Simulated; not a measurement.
# Rb4I3Cl, a composed functional: a self-consistent calculation at fixed positions

Program: an electronic-structure code (development build), plane waves with its own PAW datasets. The cell is a known structure type with other elements put in, then strained and with its atoms displaced. It was generated, and needn't be a real material.

## Input

Lengths are in Å, energies in eV and positions fractional. Keys for the starting density, mixing and convergence are left out.

```yaml
crystal:
  lattice:
    - [7.647069, -0.032997, 0.032132]
    - [-0.032997, 7.091, 0.126804]
    - [0.032132, 0.126804, 7.420732]
  atoms:
    - { symbol: Rb, position: [0.008458, 0.05258, 0.001865] }
    - { symbol: Rb, position: [0.479425, 0.526178, 0.9337] }
    - { symbol: Rb, position: [0.508211, 0.02642, 0.529485] }
    - { symbol: Rb, position: [0.980556, 0.482291, 0.495376] }
    - { symbol: I, position: [0.981171, 0.487097, 0.002738] }
    - { symbol: I, position: [0.002361, 0.943253, 0.464981] }
    - { symbol: I, position: [0.49915, 0.030623, 0.057628] }
    - { symbol: Cl, position: [0.528183, 0.563074, 0.487838] }
kpoints:
  mp_grid: { grid: [3, 3, 3], shift: [0.5, 0.0, 0.5] }
magnetization:
  spin_polarized: false
scf:
  occupations: { method: fermi_dirac, width: 0.0466 }
  lower_state_search: "off"
hamiltonian:
  pseudopotentials: { kind: paw }
  xc: { exchange: rpw86, correlation: pbe }
basis:
  ecutwfc: 420
```

## Result

- Free energy: -37019.9584 eV per cell, -4627.4948 eV per atom (its zero depends on the PAW datasets)
- Energy extrapolated to zero smearing: -37019.9584 eV per cell
- Valence electrons: 94
- k-points at the start of the run: 14
- Spin: not polarised

Electrons near each atom are the smooth valence density's integral over a sphere (radii in Å: Rb 1.40, I 1.40, Cl 1.28). The spheres may overlap, only waves up to 11 Å⁻¹ are summed, and the values aren't ionic charges.

| Atom | Electrons |
|---|---|
| Rb 1 | 7.47 |
| Rb 2 | 7.43 |
| Rb 3 | 7.43 |
| Rb 4 | 7.44 |
| I 5 | 15.13 |
| I 6 | 15.12 |
| I 7 | 15.10 |
| Cl 8 | 6.17 |

Long-wave Fourier components of the smooth valence density, as its integral over the cell times exp(-iG·r), in electrons:

| h k l | d, Å | Re | Im |
|---|---|---|---|
| 1 0 0 | 7.647 | 9.14 | 2.64 |
| 0 0 1 | 7.417 | 7.97 | -5.60 |
| 0 1 0 | 7.088 | 7.96 | 0.45 |
| 1 0 1 | 5.348 | -6.49 | -3.53 |
| 1 0 -1 | 5.301 | -7.11 | 0.50 |
| 1 -1 0 | 5.222 | -9.64 | -4.32 |
| 0 1 1 | 5.216 | -8.29 | -18.7 |
| 1 1 0 | 5.174 | -9.67 | -1.39 |
| 0 1 -1 | 5.037 | -8.15 | -1.63 |
| 1 -1 -1 | 4.310 | -17.1 | 1.48 |
| 1 1 1 | 4.308 | -17.6 | -0.86 |
| 1 -1 1 | 4.231 | -21.7 | 7.41 |
| 1 1 -1 | 4.182 | -20.0 | -7.05 |
| 2 0 0 | 3.823 | 61.7 | 2.52 |

This state isn't known to be the ground state.
